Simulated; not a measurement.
# Si8Li4Ca4, r2SCAN: a self-consistent calculation at fixed positions

Program: an electronic-structure code (development build), plane waves with its own PAW datasets. The cell is strained, with displaced atoms. It was generated, and needn't be a real material.

## Input

Lengths are in Å, energies in eV and positions fractional. Keys for the starting density, mixing and convergence are left out.

```yaml
crystal:
  lattice:
    - [8.198866, -0.000945, 0.000275]
    - [-0.00045, 3.907781, -0.000727]
    - [0.000368, -0.002047, 10.978264]
  atoms:
    - { symbol: Si, position: [0.230464, 0.241872, 0.43642] }
    - { symbol: Si, position: [0.268559, 0.729955, 0.930566] }
    - { symbol: Si, position: [0.725552, 0.256698, 0.067972] }
    - { symbol: Si, position: [0.770289, 0.748495, 0.572989] }
    - { symbol: Li, position: [0.009876, 0.254716, 0.608242] }
    - { symbol: Li, position: [0.494843, 0.761627, 0.11349] }
    - { symbol: Li, position: [0.500646, 0.252622, 0.886351] }
    - { symbol: Li, position: [0.996082, 0.74112, 0.384551] }
    - { symbol: Si, position: [0.664359, 0.242647, 0.672356] }
    - { symbol: Si, position: [0.839397, 0.743436, 0.174926] }
    - { symbol: Si, position: [0.15404, 0.237558, 0.831816] }
    - { symbol: Si, position: [0.337064, 0.756522, 0.325349] }
    - { symbol: Ca, position: [0.134266, 0.246139, 0.137968] }
    - { symbol: Ca, position: [0.356328, 0.742274, 0.636913] }
    - { symbol: Ca, position: [0.638206, 0.241036, 0.367772] }
    - { symbol: Ca, position: [0.868543, 0.74933, 0.867162] }
kpoints:
  mp_grid: { grid: [3, 5, 2], shift: [0.0, 0.0, 0.5] }
magnetization:
  spin_polarized: false
scf:
  occupations: { method: fermi_dirac }
  lower_state_search: "off"
hamiltonian:
  pseudopotentials: { kind: paw }
  xc: r2scan
basis:
  ecutwfc: 500
```

## Result

- Free energy: -13226.3870 eV per cell, -826.6492 eV per atom (its zero depends on the PAW datasets)
- Energy extrapolated to zero smearing: -13226.3061 eV per cell
- Valence electrons: 84
- k-points at the start of the run: 15
- Spin: not polarised

Electrons near each atom are the smooth valence density's integral over a sphere (radii in Å: Si 1.40, Li 1.40, Ca 1.40). The spheres may overlap, only waves up to 11 Å⁻¹ are summed, and the values aren't ionic charges.

| Atom | Electrons |
|---|---|
| Si 1 | 3.26 |
| Si 2 | 3.29 |
| Si 3 | 3.24 |
| Si 4 | 3.30 |
| Li 5 | 2.69 |
| Li 6 | 2.67 |
| Li 7 | 2.67 |
| Li 8 | 2.68 |
| Si 9 | 3.29 |
| Si 10 | 3.25 |
| Si 11 | 3.29 |
| Si 12 | 3.24 |
| Ca 13 | 8.37 |
| Ca 14 | 8.36 |
| Ca 15 | 8.36 |
| Ca 16 | 8.38 |

Long-wave Fourier components of the smooth valence density, as the integral over the cell of the density times exp(-iG·r), in electrons:

| h k l | d, Å | Re | Im |
|---|---|---|---|
| 0 0 1 | 10.978 | -0.03 | 0.01 |
| 1 0 0 | 8.199 | 0.86 | -0.41 |
| 1 0 1 | 6.569 | 8.78 | 0.16 |
| 1 0 -1 | 6.569 | 8.13 | -0.03 |
| 0 0 2 | 5.489 | -1.46 | 0.07 |
| 1 0 2 | 4.561 | -8.83 | 0.48 |
| 1 0 -2 | 4.561 | 8.55 | 0.24 |
| 2 0 0 | 4.099 | -6.81 | -0.28 |
| 0 1 0 | 3.908 | 0.12 | -0.01 |
| 2 0 1 | 3.841 | -13.4 | 0.15 |
| 2 0 -1 | 3.840 | 15.4 | 0.65 |
| 0 1 -1 | 3.682 | 10.3 | 0.98 |
| 0 1 1 | 3.681 | -10.5 | -0.29 |
| 0 0 3 | 3.659 | -0.30 | 0.59 |

This state isn't known to be the ground state.
